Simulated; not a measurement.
# BaB6, a composed functional: a self-consistent calculation at fixed positions

Program: an electronic-structure code (development build), plane waves with its own PAW datasets. The cell is strained, with displaced atoms. It was generated, and needn't be a real material.

## Input

Lengths are in Å, energies in eV and positions fractional. Keys for the starting density, mixing and convergence are left out.

```yaml
crystal:
  lattice:
    - [4.341332, 0.012613, 0.021413]
    - [0.012613, 4.352421, -0.012595]
    - [0.021413, -0.012595, 4.390049]
  atoms:
    - { symbol: Ba, position: [0.996611, 0.990278, 0.991915] }
    - { symbol: B, position: [0.210928, 0.49489, 0.49913] }
    - { symbol: B, position: [0.49929, 0.190746, 0.505094] }
    - { symbol: B, position: [0.805795, 0.514083, 0.497681] }
    - { symbol: B, position: [0.517505, 0.787338, 0.510769] }
    - { symbol: B, position: [0.494811, 0.502871, 0.208611] }
    - { symbol: B, position: [0.48625, 0.506818, 0.798856] }
kpoints:
  mp_grid: { grid: [4, 4, 4], shift: [0.5, 0.5, 0.0] }
magnetization:
  spin_polarized: false
scf:
  occupations: { method: fermi_dirac, width: 0.0308 }
  lower_state_search: "off"
hamiltonian:
  pseudopotentials: { kind: paw }
  xc: { exchange: { rpbe: 0.14, b88: 0.86 }, correlation: lyp }
basis:
  ecutwfc: 420
```

## Result

- Free energy: -6907.3587 eV per cell, -986.7655 eV per atom (its zero depends on the PAW datasets)
- Energy extrapolated to zero smearing: -6907.3587 eV per cell
- Valence electrons: 28
- k-points at the start of the run: 32
- Spin: not polarised

Electrons near each atom are the smooth valence density's integral over a sphere (radii in Å: Ba 1.40, B 1.15). The spheres may overlap, only waves up to 11 Å⁻¹ are summed, and the values aren't ionic charges.

| Atom | Electrons |
|---|---|
| Ba 1 | 7.41 |
| B 2 | 3.36 |
| B 3 | 3.16 |
| B 4 | 3.24 |
| B 5 | 3.42 |
| B 6 | 3.25 |
| B 7 | 3.26 |

Long-wave Fourier components of the smooth valence density, as its integral over the cell times exp(-iG·r), in electrons:

| h k l | d, Å | Re | Im |
|---|---|---|---|
| 0 0 1 | 4.390 | -1.59 | 0.44 |
| 0 1 0 | 4.352 | -1.50 | 0.70 |
| 1 0 0 | 4.341 | -1.50 | 0.03 |
| 1 0 1 | 3.102 | 4.95 | -0.06 |
| 0 1 -1 | 3.100 | 4.96 | -0.21 |
| 1 1 0 | 3.083 | 4.45 | 0.46 |
| 0 1 1 | 3.082 | 4.71 | 0.36 |
| 1 0 -1 | 3.072 | 4.72 | -0.13 |
| 1 -1 0 | 3.065 | 5.03 | 0.28 |
| 1 1 1 | 2.526 | 4.55 | 0.24 |
| 1 -1 1 | 2.526 | 3.90 | -0.07 |
| 1 1 -1 | 2.519 | 4.53 | 0.10 |
| 1 -1 -1 | 2.500 | 4.05 | -0.23 |
| 0 0 2 | 2.195 | 3.08 | 0.09 |

This state isn't known to be the ground state.
